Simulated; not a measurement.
# HgClO2H4, PBE: a self-consistent calculation at fixed positions

Program: an electronic-structure code (development build), plane waves with its own PAW datasets. The system is an isolated atom, molecule or cluster in a periodic box.

## Input

Lengths are in Å, energies in eV and positions fractional. Keys for the starting density, mixing and convergence are left out.

```yaml
crystal:
  lattice:
    - [11.466834, 0.0, 0.0]
    - [0.0, 12.584938, 0.0]
    - [0.0, 0.0, 11.347676]
  atoms:
    - { symbol: Hg, position: [0.496951607, 0.496984046, 0.513201289] }
    - { symbol: Cl, position: [0.350200179, 0.499201489, 0.646122477] }
    - { symbol: O, position: [0.536652357, 0.370394783, 0.42750715] }
    - { symbol: H, position: [0.592444294, 0.319086776, 0.449196112] }
    - { symbol: H, position: [0.50214398, 0.345415641, 0.353877523] }
    - { symbol: O, position: [0.579786127, 0.62860455, 0.478614565] }
    - { symbol: H, position: [0.649799821, 0.65211593, 0.5127071] }
    - { symbol: H, position: [0.555263591, 0.680913224, 0.416228292] }
kpoints:
  mp_grid: { grid: [1, 1, 1], shift: [0.0, 0.0, 0.0] }
magnetization:
  spin_polarized: false
scf:
  occupations: { method: cold, width: 0.0163 }
  lower_state_search: "off"
hamiltonian:
  pseudopotentials: { kind: paw }
  xc: pbe
total_charge: 1
basis:
  ecutwfc: 420
```

## Result

- Free energy: -16084.3768 eV per cell, -2010.5471 eV per atom (its zero depends on the PAW datasets)
- Energy extrapolated to zero smearing: -16084.3768 eV per cell
- Valence electrons: 42
- k-points at the start of the run: 1
- Spin: not polarised

Electrons near each atom are the smooth valence density's integral over a sphere (radii in Å: Hg 1.40, Cl 1.28, O 0.95, H 0.66). The spheres may overlap, only waves up to 11 Å⁻¹ are summed, and the values aren't ionic charges.

| Atom | Electrons |
|---|---|
| Hg 1 | 19.04 |
| Cl 2 | 6.21 |
| O 3 | 6.11 |
| H 4 | 1.10 |
| H 5 | 1.00 |
| O 6 | 6.07 |
| H 7 | 1.10 |
| H 8 | 0.92 |

Long-wave Fourier components of the smooth valence density, as its integral over the cell times exp(-iG·r), in electrons:

| h k l | d, Å | Re | Im |
|---|---|---|---|
| 0 1 0 | 12.585 | -35.7 | -0.42 |
| 1 0 0 | 11.467 | -36.5 | -0.45 |
| 0 0 1 | 11.348 | -36.8 | 2.50 |
| 1 1 0 | 8.476 | 29.5 | 3.13 |
| 1 -1 0 | 8.476 | 32.4 | 1.20 |
| 0 1 1 | 8.428 | 29.5 | -4.03 |
| 0 1 -1 | 8.428 | 32.8 | 3.69 |
| 1 0 1 | 8.066 | 38.2 | -1.93 |
| 1 0 -1 | 8.066 | 27.3 | -1.10 |
| 1 1 1 | 6.791 | -29.5 | 0.99 |
| 1 1 -1 | 6.791 | -23.2 | -2.10 |
| 1 -1 1 | 6.791 | -35.7 | 2.21 |
| 1 -1 -1 | 6.791 | -22.9 | -1.75 |
| 0 2 0 | 6.293 | 21.7 | 0.71 |

This state isn't known to be the ground state.
